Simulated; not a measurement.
# Hg3Y, a composed functional: a self-consistent calculation at fixed positions

Program: an electronic-structure code (development build), plane waves with its own PAW datasets. The cell is a known structure type with other elements put in, at an estimated volume. It was generated, and needn't be a real material.

## Input

Lengths are in Å, energies in eV and positions fractional. Keys for the starting density, mixing and convergence are left out.

```yaml
crystal:
  lattice:
    - [4.588402, 0.0, 0.0]
    - [0.0, 4.588402, 0.0]
    - [0.0, 0.0, 4.588402]
  atoms:
    - { symbol: Hg, position: [0.0, 0.5, 0.5] }
    - { symbol: Hg, position: [0.5, 0.0, 0.5] }
    - { symbol: Hg, position: [0.5, 0.5, 0.0] }
    - { symbol: "Y", position: [0.0, 0.0, 0.0] }
kpoints:
  mp_grid: { grid: [4, 4, 4], shift: [0.0, 0.0, 0.0] }
magnetization:
  spin_polarized: false
scf:
  occupations: { method: methfessel_paxton, width: 0.0163 }
  lower_state_search: "off"
hamiltonian:
  pseudopotentials: { kind: paw }
  xc: { exchange: r2scan, correlation: pbesol }
basis:
  ecutwfc: 500
```

## Result

- Free energy: -45393.9334 eV per cell, -11348.4833 eV per atom (its zero depends on the PAW datasets)
- Energy extrapolated to zero smearing: -45393.9331 eV per cell
- Valence electrons: 71
- k-points at the start of the run: 10
- Spin: not polarised

Electrons near each atom are the smooth valence density's integral over a sphere (radii in Å: Hg 1.40, Y 1.40). The spheres may overlap, only waves up to 11 Å⁻¹ are summed, and the values aren't ionic charges.

| Atom | Electrons |
|---|---|
| Hg 1 | 18.63 |
| Hg 2 | 18.63 |
| Hg 3 | 18.63 |
| Y 4 | 8.75 |

Long-wave Fourier components of the smooth valence density, as the integral over the cell of the density times exp(-iG·r), in electrons:

| h k l | d, Å | Re | Im |
|---|---|---|---|
| 0 0 1 | 4.588 | -8.60 | 0.00 |
| 0 1 0 | 4.588 | -8.60 | 0.00 |
| 1 0 0 | 4.588 | -8.60 | 0.00 |
| 0 1 1 | 3.244 | -7.74 | 0.00 |
| 0 1 -1 | 3.244 | -7.74 | 0.00 |
| 1 0 1 | 3.244 | -7.74 | 0.00 |
| 1 0 -1 | 3.244 | -7.74 | 0.00 |
| 1 1 0 | 3.244 | -7.74 | 0.00 |
| 1 -1 0 | 3.244 | -7.74 | 0.00 |
| 1 1 1 | 2.649 | 37.9 | 0.00 |
| 1 1 -1 | 2.649 | 37.9 | 0.00 |
| 1 -1 1 | 2.649 | 37.9 | 0.00 |
| 1 -1 -1 | 2.649 | 37.9 | 0.00 |
| 0 0 2 | 2.294 | 32.0 | 0.00 |

This state isn't known to be the ground state.
